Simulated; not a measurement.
# YO6Ba2Nb, r2SCAN: a self-consistent calculation at fixed positions

Program: an electronic-structure code (development build), plane waves with its own PAW datasets. The cell matches entry 1528502 of the Crystallography Open Database, at 0.976 times its volume per atom.

## Input

Lengths are in Å, energies in eV and positions fractional. Keys for the starting density, mixing and convergence are left out.

```yaml
crystal:
  lattice:
    - [0.0, 4.181554, 4.181554]
    - [4.181554, 0.0, 4.181554]
    - [4.181554, 4.181554, 0.0]
  atoms:
    - { symbol: "Y", position: [0.0, 0.0, 0.0] }
    - { symbol: O, position: [0.7335, 0.2665, 0.2665] }
    - { symbol: O, position: [0.2665, 0.7335, 0.2665] }
    - { symbol: O, position: [0.2665, 0.7335, 0.7335] }
    - { symbol: O, position: [0.7335, 0.2665, 0.7335] }
    - { symbol: O, position: [0.2665, 0.2665, 0.7335] }
    - { symbol: O, position: [0.7335, 0.7335, 0.2665] }
    - { symbol: Ba, position: [0.25, 0.25, 0.25] }
    - { symbol: Ba, position: [0.75, 0.75, 0.75] }
    - { symbol: Nb, position: [0.5, 0.5, 0.5] }
kpoints:
  mp_grid: { grid: [4, 4, 4], shift: [0.0, 0.0, 0.0] }
magnetization:
  spin_polarized: false
scf:
  occupations: { method: fermi_dirac }
  lower_state_search: "off"
hamiltonian:
  pseudopotentials: { kind: paw }
  xc: r2scan
basis:
  ecutwfc: 500
```

## Result

- Free energy: -23781.9693 eV per cell, -2378.1969 eV per atom (its zero depends on the PAW datasets)
- Energy extrapolated to zero smearing: -23781.9693 eV per cell
- Valence electrons: 80
- k-points at the start of the run: 8
- Spin: not polarised

Electrons near each atom are the smooth valence density's integral over a sphere (radii in Å: Y 1.40, O 0.95, Ba 1.40, Nb 1.40). The spheres may overlap, only waves up to 11 Å⁻¹ are summed, and the values aren't ionic charges.

| Atom | Electrons |
|---|---|
| Y 1 | 9.17 |
| O 2 | 5.79 |
| O 3 | 5.79 |
| O 4 | 5.79 |
| O 5 | 5.79 |
| O 6 | 5.79 |
| O 7 | 5.79 |
| Ba 8 | 7.36 |
| Ba 9 | 7.36 |
| Nb 10 | 12.33 |

Long-wave Fourier components of the smooth valence density, as its integral over the cell times exp(-iG·r), in electrons:

| h k l | d, Å | Re | Im |
|---|---|---|---|
| 0 0 1 | 4.828 | -5.15 | 0.00 |
| 0 1 0 | 4.828 | -5.15 | 0.00 |
| 1 0 0 | 4.828 | -5.15 | 0.00 |
| 1 1 1 | 4.828 | -5.15 | 0.00 |
| 0 1 1 | 4.182 | 15.8 | 0.00 |
| 1 0 1 | 4.182 | 15.8 | 0.00 |
| 1 1 0 | 4.182 | 15.8 | 0.00 |
| 0 1 -1 | 2.957 | 9.65 | 0.00 |
| 1 0 -1 | 2.957 | 9.65 | 0.00 |
| 1 1 2 | 2.957 | 9.65 | 0.00 |
| 1 -1 0 | 2.957 | 9.65 | 0.00 |
| 1 2 1 | 2.957 | 9.65 | 0.00 |
| 2 1 1 | 2.957 | 9.65 | 0.00 |
| 0 1 2 | 2.522 | -0.30 | 0.00 |

This state isn't known to be the ground state.
